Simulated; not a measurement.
# SiRe, r2SCAN: a self-consistent calculation at fixed positions

Program: an electronic-structure code (development build), plane waves with its own PAW datasets. The cell is a known structure type with other elements put in, at an estimated volume. It was generated, and needn't be a real material.

## Input

Lengths are in Å, energies in eV and positions fractional. Keys for the starting density, mixing and convergence are left out.

```yaml
crystal:
  lattice:
    - [1.60124605, 2.77343848, 0.0]
    - [-1.60124605, 2.77343848, 0.0]
    - [0.0, 0.0, 3.1303546]
  atoms:
    - { symbol: Si, position: [0.0, 0.0, 0.0] }
    - { symbol: Re, position: [0.66667, 0.66666, 0.5] }
kpoints:
  mp_grid: { grid: [6, 6, 6], shift: [0.0, 0.0, 0.0] }
magnetization:
  spin_polarized: false
scf:
  occupations: { method: methfessel_paxton, width: 0.1243 }
  lower_state_search: "off"
hamiltonian:
  pseudopotentials: { kind: paw }
  xc: r2scan
basis:
  ecutwfc: 500
```

## Result

- Free energy: -11520.2297 eV per cell, -5760.1148 eV per atom (its zero depends on the PAW datasets)
- Energy extrapolated to zero smearing: -11520.2297 eV per cell
- Valence electrons: 19
- k-points at the start of the run: 28
- Spin: not polarised

Electrons near each atom are the smooth valence density's integral over a sphere (radii in Å: Si 1.40, Re 1.40). The spheres may overlap, only waves up to 11 Å⁻¹ are summed, and the values aren't ionic charges.

| Atom | Electrons |
|---|---|
| Si 1 | 4.32 |
| Re 2 | 14.07 |

Long-wave Fourier components of the smooth valence density, as the integral over the cell of the density times exp(-iG·r), in electrons:

| h k l | d, Å | Re | Im |
|---|---|---|---|
| 0 0 1 | 3.130 | -7.42 | 0.00 |
| 0 1 0 | 2.773 | -2.93 | 6.54 |
| 1 0 0 | 2.773 | -2.93 | 6.54 |
| 1 1 0 | 2.773 | -2.93 | -6.54 |
| 0 1 1 | 2.076 | 2.51 | -4.19 |
| 0 1 -1 | 2.076 | 2.51 | -4.19 |
| 1 0 1 | 2.076 | 2.51 | -4.19 |
| 1 0 -1 | 2.076 | 2.51 | -4.19 |
| 1 1 1 | 2.076 | 2.51 | 4.19 |
| 1 1 -1 | 2.076 | 2.51 | 4.19 |
| 1 2 0 | 1.601 | 2.54 | 0.00 |
| 1 -1 0 | 1.601 | 2.54 | 0.00 |
| 2 1 0 | 1.601 | 2.54 | 0.00 |
| 0 0 2 | 1.565 | 2.21 | 0.00 |

This state isn't known to be the ground state.
